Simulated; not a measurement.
# C2Zr2, BLYP: a self-consistent calculation at fixed positions

Program: an electronic-structure code (development build), plane waves with its own PAW datasets. The cell is strained, with displaced atoms. It was generated, and needn't be a real material.

## Input

Lengths are in Å, energies in eV and positions fractional. Keys for the starting density, mixing and convergence are left out.

```yaml
crystal:
  lattice:
    - [-2.367002, -0.056614, 2.349351]
    - [2.355237, 0.022437, 2.337585]
    - [0.079051, 4.799437, -0.034178]
  atoms:
    - { symbol: C, position: [0.041187, 0.039774, 0.966573] }
    - { symbol: C, position: [0.488562, 0.489023, 0.482844] }
    - { symbol: Zr, position: [0.970878, 0.985303, 0.522389] }
    - { symbol: Zr, position: [0.518542, 0.503007, 0.98278] }
kpoints:
  mp_grid: { grid: [5, 5, 4], shift: [0.5, 0.5, 0.5] }
magnetization:
  spin_polarized: false
scf:
  occupations: { method: cold, width: 0.0287 }
  lower_state_search: "off"
hamiltonian:
  pseudopotentials: { kind: paw }
  xc: blyp
basis:
  ecutwfc: 420
```

## Result

- Free energy: -8899.4368 eV per cell, -2224.8592 eV per atom (its zero depends on the PAW datasets)
- Energy extrapolated to zero smearing: -8899.4368 eV per cell
- Valence electrons: 32
- k-points at the start of the run: 50
- Spin: not polarised

Electrons near each atom are the smooth valence density's integral over a sphere (radii in Å: C 1.06, Zr 1.40). The spheres may overlap, only waves up to 11 Å⁻¹ are summed, and the values aren't ionic charges.

| Atom | Electrons |
|---|---|
| C 1 | 3.91 |
| C 2 | 3.84 |
| Zr 3 | 10.31 |
| Zr 4 | 10.25 |

Long-wave Fourier components of the smooth valence density, as its integral over the cell times exp(-iG·r), in electrons:

| h k l | d, Å | Re | Im |
|---|---|---|---|
| 0 0 1 | 4.797 | -0.04 | 2.55 |
| 1 0 0 | 3.333 | -0.14 | 1.08 |
| 0 1 0 | 3.318 | -0.09 | -0.15 |
| 1 0 -1 | 2.782 | -6.10 | -1.66 |
| 0 1 1 | 2.746 | -6.19 | 0.09 |
| 0 1 -1 | 2.712 | -6.13 | -1.64 |
| 1 0 1 | 2.695 | -6.07 | 0.11 |
| 0 0 2 | 2.398 | 12.0 | 0.92 |
| 1 -1 0 | 2.360 | 12.1 | -0.04 |
| 1 1 0 | 2.343 | 11.5 | -0.08 |
| 1 -1 -1 | 2.146 | 0.01 | -1.75 |
| 1 1 -1 | 2.118 | -0.15 | -3.29 |
| 1 1 1 | 2.094 | 0.01 | -1.28 |
| 1 -1 1 | 2.090 | 0.00 | 0.38 |

This state isn't known to be the ground state.
